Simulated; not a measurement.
# Pb3La, PBE: a self-consistent calculation at fixed positions

Program: an electronic-structure code (development build), plane waves with its own PAW datasets. The cell is a known structure type with other elements put in, at an estimated volume. It was generated, and needn't be a real material.

## Input

Lengths are in Å, energies in eV and positions fractional. Keys for the starting density, mixing and convergence are left out.

```yaml
crystal:
  lattice:
    - [4.705365, 0.0, 0.0]
    - [0.0, 4.705365, 0.0]
    - [0.0, 0.0, 4.705365]
  atoms:
    - { symbol: Pb, position: [0.0, 0.5, 0.5] }
    - { symbol: Pb, position: [0.5, 0.0, 0.5] }
    - { symbol: Pb, position: [0.5, 0.5, 0.0] }
    - { symbol: La, position: [0.0, 0.0, 0.0] }
kpoints:
  mp_grid: { grid: [4, 4, 4], shift: [0.5, 0.5, 0.5] }
magnetization:
  spin_polarized: false
scf:
  occupations: { method: fermi_dirac }
  lower_state_search: "off"
hamiltonian:
  pseudopotentials: { kind: paw }
  xc: pbe
basis:
  ecutwfc: 420
```

## Result

- Free energy: -41970.6369 eV per cell, -10492.6592 eV per atom (its zero depends on the PAW datasets)
- Energy extrapolated to zero smearing: -41970.6018 eV per cell
- Valence electrons: 53
- k-points at the start of the run: 4
- Spin: not polarised

Electrons near each atom are the smooth valence density's integral over a sphere (radii in Å: Pb 1.40, La 1.40). The spheres may overlap, only waves up to 11 Å⁻¹ are summed, and the values aren't ionic charges.

| Atom | Electrons |
|---|---|
| Pb 1 | 12.15 |
| Pb 2 | 12.15 |
| Pb 3 | 12.15 |
| La 4 | 8.34 |

Long-wave Fourier components of the smooth valence density, as its integral over the cell times exp(-iG·r), in electrons:

| h k l | d, Å | Re | Im |
|---|---|---|---|
| 0 0 1 | 4.705 | -3.54 | 0.00 |
| 0 1 0 | 4.705 | -3.54 | 0.00 |
| 1 0 0 | 4.705 | -3.54 | 0.00 |
| 0 1 1 | 3.327 | -3.63 | 0.00 |
| 0 1 -1 | 3.327 | -3.63 | 0.00 |
| 1 0 1 | 3.327 | -3.63 | 0.00 |
| 1 0 -1 | 3.327 | -3.63 | 0.00 |
| 1 1 0 | 3.327 | -3.63 | 0.00 |
| 1 -1 0 | 3.327 | -3.63 | 0.00 |
| 1 1 1 | 2.717 | 23.3 | 0.00 |
| 1 1 -1 | 2.717 | 23.3 | 0.00 |
| 1 -1 1 | 2.717 | 23.3 | 0.00 |
| 1 -1 -1 | 2.717 | 23.3 | 0.00 |
| 0 0 2 | 2.353 | 18.9 | 0.00 |

This state isn't known to be the ground state.
